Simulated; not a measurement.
# Au2Pb4Pr2Rb2F8, PBE: a self-consistent calculation at fixed positions

Program: an electronic-structure code (development build), plane waves with its own PAW datasets. The cell is a stack of two films. It was generated, and needn't be a real material.

## Input

Lengths are in Å, energies in eV and positions fractional. Keys for the starting density, mixing and convergence are left out.

```yaml
crystal:
  lattice:
    - [5.725597, -0.078738, -0.013409]
    - [-0.588639, -5.66092, -0.122696]
    - [-0.029499, 0.277114, 12.467292]
  atoms:
    - { symbol: Au, position: [0.563133, 0.938682, 0.068193] }
    - { symbol: Au, position: [0.380591, 0.113409, 0.265564] }
    - { symbol: Pb, position: [0.264191, 0.551081, 0.244658] }
    - { symbol: Pb, position: [0.09176, 0.091657, 0.058203] }
    - { symbol: Pb, position: [0.753106, 0.459216, 0.127887] }
    - { symbol: Pb, position: [0.848027, 0.990228, 0.278724] }
    - { symbol: Pr, position: [0.64307, 0.642704, 0.448343] }
    - { symbol: Pr, position: [0.114357, 0.096675, 0.449027] }
    - { symbol: Rb, position: [0.653577, 0.647758, 0.7498] }
    - { symbol: Rb, position: [0.137633, 0.091412, 0.742101] }
    - { symbol: F, position: [0.503761, 0.941007, 0.913443] }
    - { symbol: F, position: [0.002575, 0.751196, 0.911544] }
    - { symbol: F, position: [0.763443, 0.250688, 0.904484] }
    - { symbol: F, position: [0.279612, 0.525389, 0.910717] }
    - { symbol: F, position: [0.7695, 0.962351, 0.576332] }
    - { symbol: F, position: [0.261795, 0.78377, 0.583613] }
    - { symbol: F, position: [0.484766, 0.238119, 0.566456] }
    - { symbol: F, position: [0.964522, 0.540734, 0.565061] }
kpoints:
  mp_grid: { grid: [3, 3, 2], shift: [0.5, 0.0, 0.0] }
magnetization:
  spin_polarized: false
scf:
  occupations: { method: fermi_dirac }
  lower_state_search: "off"
hamiltonian:
  pseudopotentials: { kind: paw }
  xc: pbe
basis:
  ecutwfc: 420
```

## Result

- Free energy: -100796.5981 eV per cell, -5599.8110 eV per atom (its zero depends on the PAW datasets)
- Energy extrapolated to zero smearing: -100796.0217 eV per cell
- Valence electrons: 194
- k-points at the start of the run: 10
- Spin: not polarised

Electrons near each atom are the smooth valence density's integral over a sphere (radii in Å: Au 1.40, Pb 1.40, Pr 1.40, Rb 1.40, F 0.96). The spheres may overlap, only waves up to 11 Å⁻¹ are summed, and the values aren't ionic charges.

| Atom | Electrons |
|---|---|
| Au 1 | 17.88 |
| Au 2 | 17.99 |
| Pb 3 | 12.09 |
| Pb 4 | 11.86 |
| Pb 5 | 11.90 |
| Pb 6 | 12.29 |
| Pr 7 | 10.29 |
| Pr 8 | 10.46 |
| Rb 9 | 7.45 |
| Rb 10 | 7.45 |
| F 11 | 6.68 |
| F 12 | 6.56 |
| F 13 | 6.57 |
| F 14 | 6.53 |
| F 15 | 6.65 |
| F 16 | 6.63 |
| F 17 | 6.62 |
| F 18 | 6.63 |

Long-wave Fourier components of the smooth valence density, as its integral over the cell times exp(-iG·r), in electrons:

| h k l | d, Å | Re | Im |
|---|---|---|---|
| 0 0 1 | 12.458 | 9.87 | -30.4 |
| 0 0 2 | 6.229 | 9.39 | -10.7 |
| 1 0 0 | 5.703 | -10.4 | 0.82 |
| 0 1 0 | 5.664 | 31.8 | 1.08 |
| 0 1 -1 | 5.244 | 19.6 | 10.2 |
| 1 0 -1 | 5.203 | -1.81 | -3.90 |
| 1 0 1 | 5.168 | -11.9 | 13.9 |
| 0 1 1 | 5.073 | -5.27 | -14.3 |
| 0 1 -2 | 4.286 | 5.75 | 10.1 |
| 1 0 -2 | 4.225 | -4.27 | 8.11 |
| 1 -1 0 | 4.213 | 5.07 | -0.41 |
| 1 0 2 | 4.188 | 11.2 | 16.8 |
| 0 0 3 | 4.153 | -6.45 | 27.9 |
| 0 1 2 | 4.102 | 3.72 | 5.92 |

This state isn't known to be the ground state.
